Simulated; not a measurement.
# Sc4Si8Rh4, a composed functional: a self-consistent calculation at fixed positions

Program: an electronic-structure code (development build), plane waves with its own PAW datasets. The cell matches entry 2106278 of the Crystallography Open Database, at 1.005 times its volume per atom.

## Input

Lengths are in Å, energies in eV and positions fractional. Keys for the starting density, mixing and convergence are left out.

```yaml
crystal:
  lattice:
    - [6.302127, 0.0, 0.0]
    - [0.0, 4.031478, 0.0]
    - [0.0, 0.0, 9.532317]
  atoms:
    - { symbol: Sc, position: [0.2385, 0.25, 0.3181] }
    - { symbol: Sc, position: [0.2615, 0.75, 0.8181] }
    - { symbol: Sc, position: [0.7385, 0.25, 0.1819] }
    - { symbol: Sc, position: [0.7615, 0.75, 0.6819] }
    - { symbol: Si, position: [0.2318, 0.25, 0.0282] }
    - { symbol: Si, position: [0.2682, 0.75, 0.5282] }
    - { symbol: Si, position: [0.7318, 0.25, 0.4718] }
    - { symbol: Si, position: [0.7682, 0.75, 0.9718] }
    - { symbol: Rh, position: [0.5832, 0.25, 0.9008] }
    - { symbol: Rh, position: [0.9168, 0.75, 0.4008] }
    - { symbol: Rh, position: [0.0832, 0.25, 0.5992] }
    - { symbol: Rh, position: [0.4168, 0.75, 0.0992] }
    - { symbol: Si, position: [0.9573, 0.25, 0.8413] }
    - { symbol: Si, position: [0.5427, 0.75, 0.3413] }
    - { symbol: Si, position: [0.4573, 0.25, 0.6587] }
    - { symbol: Si, position: [0.0427, 0.75, 0.1587] }
kpoints:
  mp_grid: { grid: [3, 5, 2], shift: [0.5, 0.5, 0.0] }
magnetization:
  spin_polarized: false
scf:
  occupations: { method: fermi_dirac, width: 0.061 }
  lower_state_search: "off"
hamiltonian:
  pseudopotentials: { kind: paw }
  xc: { exchange: r2scan, correlation: pbe }
basis:
  ecutwfc: 500
```

## Result

- Free energy: -39348.5175 eV per cell, -2459.2823 eV per atom (its zero depends on the PAW datasets)
- Energy extrapolated to zero smearing: -39348.4894 eV per cell
- Valence electrons: 144
- k-points at the start of the run: 12
- Spin: not polarised

Electrons near each atom are the smooth valence density's integral over a sphere (radii in Å: Sc 1.40, Si 1.40, Rh 1.40). The spheres may overlap, only waves up to 11 Å⁻¹ are summed, and the values aren't ionic charges.

| Atom | Electrons |
|---|---|
| Sc 1 | 9.64 |
| Sc 2 | 9.64 |
| Sc 3 | 9.64 |
| Sc 4 | 9.64 |
| Si 5 | 3.73 |
| Si 6 | 3.73 |
| Si 7 | 3.73 |
| Si 8 | 3.73 |
| Rh 9 | 16.67 |
| Rh 10 | 16.67 |
| Rh 11 | 16.67 |
| Rh 12 | 16.67 |
| Si 13 | 3.71 |
| Si 14 | 3.71 |
| Si 15 | 3.71 |
| Si 16 | 3.71 |

Long-wave Fourier components of the smooth valence density, as its integral over the cell times exp(-iG·r), in electrons:

| h k l | d, Å | Re | Im |
|---|---|---|---|
| 1 0 1 | 5.257 | -35.2 | 0.00 |
| 1 0 -1 | 5.257 | -35.2 | 0.00 |
| 0 0 2 | 4.766 | 0.52 | 0.00 |
| 1 0 2 | 3.801 | -5.54 | 0.00 |
| 1 0 -2 | 3.801 | 5.54 | 0.00 |
| 0 1 1 | 3.713 | 6.89 | 0.00 |
| 0 1 -1 | 3.713 | -6.89 | 0.00 |
| 1 1 1 | 3.199 | 25.1 | 0.00 |
| 1 1 -1 | 3.199 | 25.1 | 0.00 |
| 1 -1 1 | 3.199 | -25.1 | 0.00 |
| 1 -1 -1 | 3.199 | -25.1 | 0.00 |
| 2 0 0 | 3.151 | -4.00 | 0.00 |
| 2 0 1 | 2.992 | 16.4 | 0.00 |
| 2 0 -1 | 2.992 | -16.4 | 0.00 |

This state isn't known to be the ground state.
